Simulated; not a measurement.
# TlCl, r2SCAN: a self-consistent calculation at fixed positions

Program: an electronic-structure code (development build), plane waves with its own PAW datasets. The cell is a known structure type with other elements put in, then strained and with its atoms displaced. It was generated, and needn't be a real material.

## Input

Lengths are in Å, energies in eV and positions fractional. Keys for the starting density, mixing and convergence are left out.

```yaml
crystal:
  lattice:
    - [-0.030907, 3.355714, 3.35093]
    - [3.329403, 0.000594, 3.319428]
    - [3.320094, 3.314903, 0.009904]
  atoms:
    - { symbol: Tl, position: [0.999878, 0.004454, 0.99917] }
    - { symbol: Cl, position: [0.491311, 0.522074, 0.516016] }
kpoints:
  mp_grid: { grid: [5, 5, 5], shift: [0.0, 0.5, 0.0] }
magnetization:
  spin_polarized: false
scf:
  occupations: { method: gaussian, width: 0.0674 }
  lower_state_search: "off"
hamiltonian:
  pseudopotentials: { kind: paw }
  xc: r2scan
basis:
  ecutwfc: 500
```

## Result

- Free energy: -12544.3951 eV per cell, -6272.1975 eV per atom (its zero depends on the PAW datasets)
- Energy extrapolated to zero smearing: -12544.3951 eV per cell
- Valence electrons: 20
- k-points at the start of the run: 63
- Spin: not polarised

Electrons near each atom are the smooth valence density's integral over a sphere (radii in Å: Tl 1.40, Cl 1.28). The spheres may overlap, only waves up to 11 Å⁻¹ are summed, and the values aren't ionic charges.

| Atom | Electrons |
|---|---|
| Tl 1 | 11.10 |
| Cl 2 | 6.16 |

Long-wave Fourier components of the smooth valence density, as the integral over the cell of the density times exp(-iG·r), in electrons:

| h k l | d, Å | Re | Im |
|---|---|---|---|
| 1 0 0 | 3.891 | 3.89 | -0.25 |
| 1 1 1 | 3.843 | 3.94 | 0.67 |
| 0 1 0 | 3.842 | 3.91 | 0.41 |
| 0 0 1 | 3.828 | 3.88 | 0.51 |
| 0 1 1 | 3.340 | 11.6 | -1.16 |
| 1 0 1 | 3.335 | 11.7 | -0.14 |
| 1 1 0 | 3.330 | 11.7 | -0.56 |
| 1 -1 0 | 2.374 | 7.40 | 0.58 |
| 2 1 1 | 2.371 | 7.40 | -0.40 |
| 1 0 -1 | 2.366 | 7.37 | 0.33 |
| 1 2 1 | 2.351 | 7.19 | -0.96 |
| 1 1 2 | 2.346 | 7.19 | -0.70 |
| 0 1 -1 | 2.342 | 7.25 | -0.25 |
| 1 -1 -1 | 2.026 | 2.65 | -0.31 |

This state isn't known to be the ground state.
